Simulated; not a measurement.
# GdNa11Cl12, PBE: a self-consistent calculation at fixed positions

Program: an electronic-structure code (development build), plane waves with its own PAW datasets. The cell is a crystal's, with a point defect. It was generated, and needn't be a real material.

## Input

Lengths are in Å, energies in eV and positions fractional. Keys for the starting density, mixing and convergence are left out.

```yaml
crystal:
  lattice:
    - [0.0, 5.67320745, 5.67320745]
    - [5.67320745, 0.0, 5.67320745]
    - [8.50981118, 8.50981118, 0.0]
  atoms:
    - { symbol: Gd, position: [0.0, 0.0, 0.0], spin: 7.0 }
    - { symbol: Na, position: [0.0, 0.0, 0.333333333] }
    - { symbol: Na, position: [0.0, 0.0, 0.666666667] }
    - { symbol: Na, position: [0.0, 0.5, 0.0] }
    - { symbol: Na, position: [0.0, 0.5, 0.333333333] }
    - { symbol: Na, position: [0.0, 0.5, 0.666666667] }
    - { symbol: Na, position: [0.5, 0.0, 0.0] }
    - { symbol: Na, position: [0.5, 0.0, 0.333333333] }
    - { symbol: Na, position: [0.5, 0.0, 0.666666667] }
    - { symbol: Na, position: [0.5, 0.5, 0.0] }
    - { symbol: Na, position: [0.5, 0.5, 0.333333333] }
    - { symbol: Na, position: [0.5, 0.5, 0.666666667] }
    - { symbol: Cl, position: [0.25, 0.25, 0.166666667] }
    - { symbol: Cl, position: [0.25, 0.25, 0.5] }
    - { symbol: Cl, position: [0.25, 0.25, 0.833333333] }
    - { symbol: Cl, position: [0.25, 0.75, 0.166666667] }
    - { symbol: Cl, position: [0.25, 0.75, 0.5] }
    - { symbol: Cl, position: [0.25, 0.75, 0.833333333] }
    - { symbol: Cl, position: [0.75, 0.25, 0.166666667] }
    - { symbol: Cl, position: [0.75, 0.25, 0.5] }
    - { symbol: Cl, position: [0.75, 0.25, 0.833333333] }
    - { symbol: Cl, position: [0.75, 0.75, 0.166666667] }
    - { symbol: Cl, position: [0.75, 0.75, 0.5] }
    - { symbol: Cl, position: [0.75, 0.75, 0.833333333] }
kpoints:
  mp_grid: { grid: [3, 3, 2], shift: [0.5, 0.5, 0.5] }
magnetization:
  spin_polarized: true
scf:
  occupations: { method: fermi_dirac }
hamiltonian:
  pseudopotentials: { kind: paw }
  xc: pbe
basis:
  ecutwfc: 420
total_charge: 2
```

## Result

- Free energy: -38690.3997 eV per cell, -1612.1000 eV per atom (its zero depends on the PAW datasets)
- Energy extrapolated to zero smearing: -38690.3786 eV per cell
- Valence electrons: 199
- k-points at the start of the run: 6
- Spin: collinear
- Total spin moment of the cell: about 6.9 μB

Electrons near each atom are the smooth valence density's integral over a sphere (radii in Å: Gd 1.40, Na 1.40, Cl 1.28). The spheres may overlap, only waves up to 11 Å⁻¹ are summed, and the values aren't ionic charges. The spin moments are the program's own, from other spheres that don't overlap.

| Atom | Electrons | Spin moment, μB |
|---|---|---|
| Gd 1 | 15.44 | 6.89 |
| Na 2 | 8.23 | 0.00 |
| Na 3 | 8.23 | 0.00 |
| Na 4 | 8.24 | 0.00 |
| Na 5 | 8.23 | 0.00 |
| Na 6 | 8.23 | 0.00 |
| Na 7 | 8.24 | 0.00 |
| Na 8 | 8.23 | 0.00 |
| Na 9 | 8.23 | 0.00 |
| Na 10 | 8.24 | 0.00 |
| Na 11 | 8.22 | 0.00 |
| Na 12 | 8.22 | 0.00 |
| Cl 13 | 6.22 | 0.00 |
| Cl 14 | 6.22 | 0.00 |
| Cl 15 | 6.22 | 0.00 |
| Cl 16 | 6.22 | 0.00 |
| Cl 17 | 6.21 | 0.00 |
| Cl 18 | 6.22 | 0.00 |
| Cl 19 | 6.22 | 0.00 |
| Cl 20 | 6.21 | 0.00 |
| Cl 21 | 6.22 | 0.00 |
| Cl 22 | 6.22 | 0.00 |
| Cl 23 | 6.22 | 0.00 |
| Cl 24 | 6.22 | 0.00 |

Long-wave Fourier components of the smooth valence density, as its integral over the cell times exp(-iG·r), in electrons:

| h k l | d, Å | Re | Im |
|---|---|---|---|
| 0 0 1 | 9.826 | 7.70 | 0.00 |
| 1 1 1 | 6.948 | 7.23 | 0.00 |
| 0 1 1 | 6.551 | 6.95 | 0.00 |
| 1 0 1 | 6.551 | 6.95 | 0.00 |
| 0 1 0 | 6.551 | 7.19 | 0.00 |
| 1 0 0 | 6.551 | 7.19 | 0.00 |
| 1 1 2 | 5.673 | 6.86 | 0.00 |
| 1 1 0 | 5.673 | 6.42 | 0.00 |
| 0 0 2 | 4.913 | 6.70 | 0.00 |
| 0 1 2 | 4.766 | 5.78 | 0.00 |
| 1 0 2 | 4.766 | 5.78 | 0.00 |
| 0 1 -1 | 4.766 | 6.22 | 0.00 |
| 1 0 -1 | 4.766 | 6.22 | 0.00 |
| 1 1 3 | 4.012 | 5.36 | 0.00 |

This state isn't known to be the ground state.
